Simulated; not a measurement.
# Rh2F6, PBE: a self-consistent calculation at fixed positions

Program: an electronic-structure code (development build), plane waves with its own PAW datasets. The cell is a known structure type with other elements put in, then strained and with its atoms displaced. It was generated, and needn't be a real material.

## Input

Lengths are in Å, energies in eV and positions fractional. Keys for the starting density, mixing and convergence are left out.

```yaml
crystal:
  lattice:
    - [0.085589, -2.744461, 4.087082]
    - [2.306812, -1.659076, -4.074605]
    - [3.26156, 1.55195, 4.115577]
  atoms:
    - { symbol: Rh, position: [0.986576, 0.969821, 0.993788] }
    - { symbol: Rh, position: [0.524256, 0.54549, 0.481185] }
    - { symbol: F, position: [0.418365, 0.884458, 0.726281] }
    - { symbol: F, position: [0.044811, 0.200873, 0.736659] }
    - { symbol: F, position: [0.777244, 0.603083, 0.714458] }
    - { symbol: F, position: [0.61693, 0.133609, 0.268275] }
    - { symbol: F, position: [0.8887, 0.717863, 0.268193] }
    - { symbol: F, position: [0.250909, 0.43751, 0.231864] }
kpoints:
  mp_grid: { grid: [5, 4, 4], shift: [0.5, 0.5, 0.0] }
magnetization:
  spin_polarized: false
scf:
  occupations: { method: fermi_dirac, width: 0.0136 }
  lower_state_search: "off"
hamiltonian:
  pseudopotentials: { kind: paw }
  xc: pbe
basis:
  ecutwfc: 420
```

## Result

- Free energy: -17648.6042 eV per cell, -2206.0755 eV per atom (its zero depends on the PAW datasets)
- Energy extrapolated to zero smearing: -17648.6042 eV per cell
- Valence electrons: 76
- k-points at the start of the run: 40
- Spin: not polarised

Electrons near each atom are the smooth valence density's integral over a sphere (radii in Å: Rh 1.40, F 0.96). The spheres may overlap, only waves up to 11 Å⁻¹ are summed, and the values aren't ionic charges.

| Atom | Electrons |
|---|---|
| Rh 1 | 16.20 |
| Rh 2 | 17.50 |
| F 3 | 6.81 |
| F 4 | 6.65 |
| F 5 | 6.68 |
| F 6 | 6.71 |
| F 7 | 6.93 |
| F 8 | 6.63 |

Long-wave Fourier components of the smooth valence density, as the integral over the cell of the density times exp(-iG·r), in electrons:

| h k l | d, Å | Re | Im |
|---|---|---|---|
| 0 0 1 | 4.644 | -3.47 | -1.15 |
| 0 1 0 | 4.186 | -0.89 | 6.96 |
| 1 -1 1 | 4.090 | -0.33 | -1.01 |
| 1 0 0 | 4.051 | 1.79 | 6.21 |
| 1 0 1 | 3.739 | 24.8 | 0.34 |
| 0 1 -1 | 3.621 | 24.6 | -8.43 |
| 1 -1 0 | 3.619 | 23.1 | 0.92 |
| 0 1 1 | 2.767 | 16.3 | 3.17 |
| 1 -1 2 | 2.712 | 20.4 | 1.27 |
| 1 0 -1 | 2.643 | 18.0 | -5.28 |
| 1 1 0 | 2.502 | 6.11 | -1.79 |
| 1 -2 1 | 2.483 | -0.04 | 1.89 |
| 2 -1 1 | 2.460 | 2.87 | 0.54 |
| 1 0 2 | 2.392 | -2.69 | -1.30 |

This state isn't known to be the ground state.
